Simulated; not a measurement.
# Ga2Se7P, PBE: a self-consistent calculation at fixed positions

Program: an electronic-structure code (development build), plane waves with its own PAW datasets. The cell is a crystal's, with a point defect. It was generated, and needn't be a real material.

## Input

Lengths are in Å, energies in eV and positions fractional. Keys for the starting density, mixing and convergence are left out.

```yaml
crystal:
  lattice:
    - [4.866613, 2.790272, 2.686776]
    - [-4.980817, 2.830325, 2.846444]
    - [-0.022415, -5.444666, 2.588544]
  atoms:
    - { symbol: Ga, position: [0.959603, 0.581272, 0.590464] }
    - { symbol: Ga, position: [0.600134, 0.980702, 0.604249] }
    - { symbol: Se, position: [0.292435, 0.299814, 0.975503] }
    - { symbol: Se, position: [0.978677, 0.292465, 0.314936] }
    - { symbol: Se, position: [0.303423, 0.991476, 0.333134] }
    - { symbol: Se, position: [0.901293, 0.901828, 0.88025] }
    - { symbol: Se, position: [0.359355, 0.704847, 0.742228] }
    - { symbol: Se, position: [0.694848, 0.376048, 0.711248] }
    - { symbol: Se, position: [0.721937, 0.696727, 0.34248] }
    - { symbol: P, position: [0.112811, 0.090453, 0.128563] }
kpoints:
  mp_grid: { grid: [3, 3, 3], shift: [0.0, 0.0, 0.5] }
magnetization:
  spin_polarized: true
scf:
  occupations: { method: fermi_dirac }
hamiltonian:
  pseudopotentials: { kind: paw }
  xc: pbe
total_charge: -1
basis:
  ecutwfc: 420
```

## Result

- Free energy: -46587.5064 eV per cell, -4658.7506 eV per atom (its zero depends on the PAW datasets)
- Energy extrapolated to zero smearing: -46587.3973 eV per cell
- Valence electrons: 144
- k-points at the start of the run: 14
- Spin: collinear, with every site's spin moment under 0.01 μB

Electrons near each atom are the smooth valence density's integral over a sphere (radii in Å: Ga 1.40, Se 1.40, P 1.39). The spheres may overlap, only waves up to 11 Å⁻¹ are summed, and the values aren't ionic charges.

| Atom | Electrons |
|---|---|
| Ga 1 | 12.83 |
| Ga 2 | 12.50 |
| Se 3 | 15.24 |
| Se 4 | 15.58 |
| Se 5 | 15.86 |
| Se 6 | 15.91 |
| Se 7 | 15.11 |
| Se 8 | 15.20 |
| Se 9 | 15.15 |
| P 10 | 7.90 |

Long-wave Fourier components of the smooth valence density, as its integral over the cell times exp(-iG·r), in electrons:

| h k l | d, Å | Re | Im |
|---|---|---|---|
| 0 1 0 | 6.015 | 3.40 | 3.82 |
| 1 0 0 | 5.827 | 5.51 | 6.57 |
| 0 0 1 | 5.664 | -16.4 | 13.0 |
| 1 -1 0 | 4.922 | 4.08 | -3.25 |
| 0 1 -1 | 4.816 | 17.7 | -2.85 |
| 1 0 -1 | 4.786 | 14.4 | -6.24 |
| 1 -1 -1 | 3.748 | 35.0 | 18.8 |
| 1 1 -1 | 3.742 | 44.8 | -2.70 |
| 1 1 0 | 3.704 | -17.1 | -16.8 |
| 1 -1 1 | 3.682 | 32.3 | -8.26 |
| 0 1 1 | 3.664 | -7.12 | -22.8 |
| 1 0 1 | 3.590 | -5.77 | -30.0 |
| 1 -2 0 | 3.038 | 5.77 | 1.16 |
| 0 2 -1 | 3.010 | -2.44 | 10.3 |

This state isn't known to be the ground state.
